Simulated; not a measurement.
# BiBa2In2, PBE: a self-consistent calculation at fixed positions

Program: an electronic-structure code (development build), plane waves with its own PAW datasets. The cell is a known structure type with other elements put in, then strained and with its atoms displaced. It was generated, and needn't be a real material.

## Input

Lengths are in Å, energies in eV and positions fractional. Keys for the starting density, mixing and convergence are left out.

```yaml
crystal:
  lattice:
    - [-2.513523, 3.875986, 4.93551]
    - [4.836152, -0.017764, -0.07881]
    - [2.485087, 3.756102, -4.85621]
  atoms:
    - { symbol: Bi, position: [0.011651, 0.039995, 0.042664] }
    - { symbol: Ba, position: [0.712078, 0.252529, 0.240867] }
    - { symbol: Ba, position: [0.272551, 0.812741, 0.70205] }
    - { symbol: In, position: [0.661124, 0.517274, 0.650085] }
    - { symbol: In, position: [0.305315, 0.56762, 0.299657] }
kpoints:
  mp_grid: { grid: [3, 4, 3], shift: [0.0, 0.5, 0.0] }
magnetization:
  spin_polarized: false
scf:
  occupations: { method: fermi_dirac }
  lower_state_search: "off"
hamiltonian:
  pseudopotentials: { kind: paw }
  xc: pbe
basis:
  ecutwfc: 420
```

## Result

- Free energy: -35493.1014 eV per cell, -7098.6203 eV per atom (its zero depends on the PAW datasets)
- Energy extrapolated to zero smearing: -35493.0183 eV per cell
- Valence electrons: 61
- k-points at the start of the run: 18
- Spin: not polarised

Electrons near each atom are the smooth valence density's integral over a sphere (radii in Å: Bi 1.40, Ba 1.40, In 1.40). The spheres may overlap, only waves up to 11 Å⁻¹ are summed, and the values aren't ionic charges.

| Atom | Electrons |
|---|---|
| Bi 1 | 12.85 |
| Ba 2 | 7.40 |
| Ba 3 | 7.38 |
| In 4 | 11.50 |
| In 5 | 11.54 |

Long-wave Fourier components of the smooth valence density, as its integral over the cell times exp(-iG·r), in electrons:

| h k l | d, Å | Re | Im |
|---|---|---|---|
| 1 0 0 | 6.061 | 0.10 | -2.08 |
| 0 0 1 | 5.940 | 0.42 | -5.23 |
| 1 0 -1 | 4.854 | 20.0 | 2.70 |
| 1 -1 -1 | 4.385 | -7.74 | 0.66 |
| 0 1 0 | 4.271 | -6.09 | 1.95 |
| 1 -1 0 | 4.096 | 5.15 | 1.20 |
| 0 1 1 | 4.071 | 9.60 | -6.12 |
| 1 0 1 | 3.815 | 8.39 | -3.92 |
| 2 -1 -1 | 3.192 | 19.1 | 5.35 |
| 1 -1 -2 | 3.145 | 22.8 | 5.18 |
| 1 1 0 | 3.094 | 23.1 | -5.05 |
| 0 1 -1 | 3.072 | 18.6 | -4.36 |
| 2 0 0 | 3.030 | -7.78 | -3.72 |
| 2 0 -1 | 3.002 | 4.70 | 0.37 |

This state isn't known to be the ground state.
